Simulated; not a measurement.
# Se2Pt3Cs, PBEsol: a self-consistent calculation at fixed positions

Program: an electronic-structure code (development build), plane waves with its own PAW datasets. The cell is a known structure type with other elements put in, at an estimated volume, with no exact symmetry. It was generated, and needn't be a real material.

## Input

Lengths are in Å, energies in eV and positions fractional. Keys for the starting density, mixing and convergence are left out.

```yaml
crystal:
  lattice:
    - [6.19048539, 0.00026098, 0.00144899]
    - [-3.09501698, 5.36154441, -0.00109833]
    - [0.00118902, -0.00035368, 5.07799622]
  atoms:
    - { symbol: Se, position: [0.658625, 0.330651, 0.327451] }
    - { symbol: Se, position: [0.352627, 0.679165, 0.714206] }
    - { symbol: Pt, position: [0.494653, 0.987134, 0.994585] }
    - { symbol: Pt, position: [0.97836, 0.489737, 0.988642] }
    - { symbol: Pt, position: [0.478046, 0.484611, 0.997625] }
    - { symbol: Cs, position: [0.965686, 0.98213, 0.513675] }
kpoints:
  mp_grid: { grid: [4, 4, 4], shift: [0.0, 0.0, 0.5] }
magnetization:
  spin_polarized: false
scf:
  occupations: { method: fermi_dirac }
  lower_state_search: "off"
hamiltonian:
  pseudopotentials: { kind: paw }
  xc: pbesol
basis:
  ecutwfc: 420
```

## Result

- Free energy: -53585.6573 eV per cell, -8930.9429 eV per atom (its zero depends on the PAW datasets)
- Energy extrapolated to zero smearing: -53585.5816 eV per cell
- Valence electrons: 95
- k-points at the start of the run: 32
- Spin: not polarised

Electrons near each atom are the smooth valence density's integral over a sphere (radii in Å: Se 1.40, Pt 1.40, Cs 1.40). The spheres may overlap, only waves up to 11 Å⁻¹ are summed, and the values aren't ionic charges.

| Atom | Electrons |
|---|---|
| Se 1 | 15.14 |
| Se 2 | 15.65 |
| Pt 3 | 17.03 |
| Pt 4 | 16.84 |
| Pt 5 | 16.96 |
| Cs 6 | 6.69 |

Long-wave Fourier components of the smooth valence density, as its integral over the cell times exp(-iG·r), in electrons:

| h k l | d, Å | Re | Im |
|---|---|---|---|
| 0 1 0 | 5.362 | -21.8 | -0.15 |
| 1 0 0 | 5.362 | -25.1 | 1.35 |
| 1 -1 0 | 5.361 | -22.1 | 0.95 |
| 0 0 1 | 5.078 | 29.4 | 3.53 |
| 1 -1 1 | 3.688 | -32.7 | 1.22 |
| 1 0 1 | 3.687 | 6.16 | -4.65 |
| 0 1 -1 | 3.687 | 7.14 | 1.23 |
| 0 1 1 | 3.687 | -32.8 | 0.90 |
| 1 0 -1 | 3.686 | -30.3 | -3.29 |
| 1 -1 -1 | 3.686 | 7.04 | 3.63 |
| 1 1 0 | 3.096 | 13.6 | -1.38 |
| 1 -2 0 | 3.095 | 14.1 | 2.68 |
| 2 -1 0 | 3.095 | 14.1 | -4.35 |
| 0 2 0 | 2.681 | 19.2 | 5.87 |

This state isn't known to be the ground state.
